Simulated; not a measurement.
# Au4S6K2, PBE: a self-consistent calculation at fixed positions

Program: an electronic-structure code (development build), plane waves with its own PAW datasets. The cell is disordered. It was generated, and needn't be a real material.

## Input

Lengths are in Å, energies in eV and positions fractional. Keys for the starting density, mixing and convergence are left out.

```yaml
crystal:
  lattice:
    - [8.91213, 0.558763, -1.179328]
    - [0.01353, 5.072361, 1.463154]
    - [-1.607602, -4.47827, 6.190052]
  atoms:
    - { symbol: Au, position: [0.281106, 0.739249, 0.8101] }
    - { symbol: Au, position: [0.548906, 0.965621, 0.197563] }
    - { symbol: Au, position: [0.697595, 0.554197, 0.402774] }
    - { symbol: S, position: [0.520947, 0.94875, 0.543866] }
    - { symbol: S, position: [0.163732, 0.591377, 0.372007] }
    - { symbol: S, position: [0.248911, 0.180525, 0.116141] }
    - { symbol: S, position: [0.007033, 0.634861, 0.875868] }
    - { symbol: S, position: [0.306836, 0.183141, 0.703787] }
    - { symbol: S, position: [0.892406, 0.981621, 0.708104] }
    - { symbol: K, position: [0.7191, 0.404103, 0.960419] }
    - { symbol: K, position: [0.959957, 0.083691, 0.351528] }
    - { symbol: Au, position: [0.450834, 0.446731, 0.540145] }
kpoints:
  mp_grid: { grid: [2, 4, 3], shift: [0.5, 0.5, 0.0] }
magnetization:
  spin_polarized: false
scf:
  occupations: { method: fermi_dirac }
  lower_state_search: "off"
hamiltonian:
  pseudopotentials: { kind: paw }
  xc: pbe
basis:
  ecutwfc: 420
```

## Result

- Free energy: -61081.3969 eV per cell, -5090.1164 eV per atom (its zero depends on the PAW datasets)
- Energy extrapolated to zero smearing: -61081.2562 eV per cell
- Valence electrons: 130
- k-points at the start of the run: 12
- Spin: not polarised

Electrons near each atom are the smooth valence density's integral over a sphere (radii in Å: Au 1.40, S 1.32, K 1.40). The spheres may overlap, only waves up to 11 Å⁻¹ are summed, and the values aren't ionic charges.

| Atom | Electrons |
|---|---|
| Au 1 | 17.57 |
| Au 2 | 17.60 |
| Au 3 | 17.63 |
| S 4 | 5.01 |
| S 5 | 4.99 |
| S 6 | 4.88 |
| S 7 | 4.91 |
| S 8 | 4.97 |
| S 9 | 4.93 |
| K 10 | 7.83 |
| K 11 | 7.83 |
| Au 12 | 17.65 |

Long-wave Fourier components of the smooth valence density, as its integral over the cell times exp(-iG·r), in electrons:

| h k l | d, Å | Re | Im |
|---|---|---|---|
| 1 0 0 | 8.418 | -31.5 | -2.01 |
| 0 0 1 | 6.886 | -19.8 | -2.48 |
| 1 0 -1 | 6.599 | -11.6 | -15.1 |
| 0 1 0 | 4.955 | -9.45 | 11.3 |
| 0 1 -1 | 4.900 | 27.1 | 13.6 |
| 1 0 1 | 4.591 | 35.2 | -0.19 |
| 1 1 -1 | 4.551 | 0.50 | -27.6 |
| 1 -1 0 | 4.469 | -1.25 | -3.94 |
| 2 0 -1 | 4.342 | 11.8 | 10.3 |
| 2 0 0 | 4.209 | -1.65 | -1.39 |
| 1 1 0 | 4.096 | 11.3 | -5.49 |
| 1 -1 1 | 3.977 | -26.4 | -4.13 |
| 1 0 -2 | 3.676 | 0.03 | -6.66 |
| 1 -1 -1 | 3.556 | -32.2 | 3.56 |

This state isn't known to be the ground state.
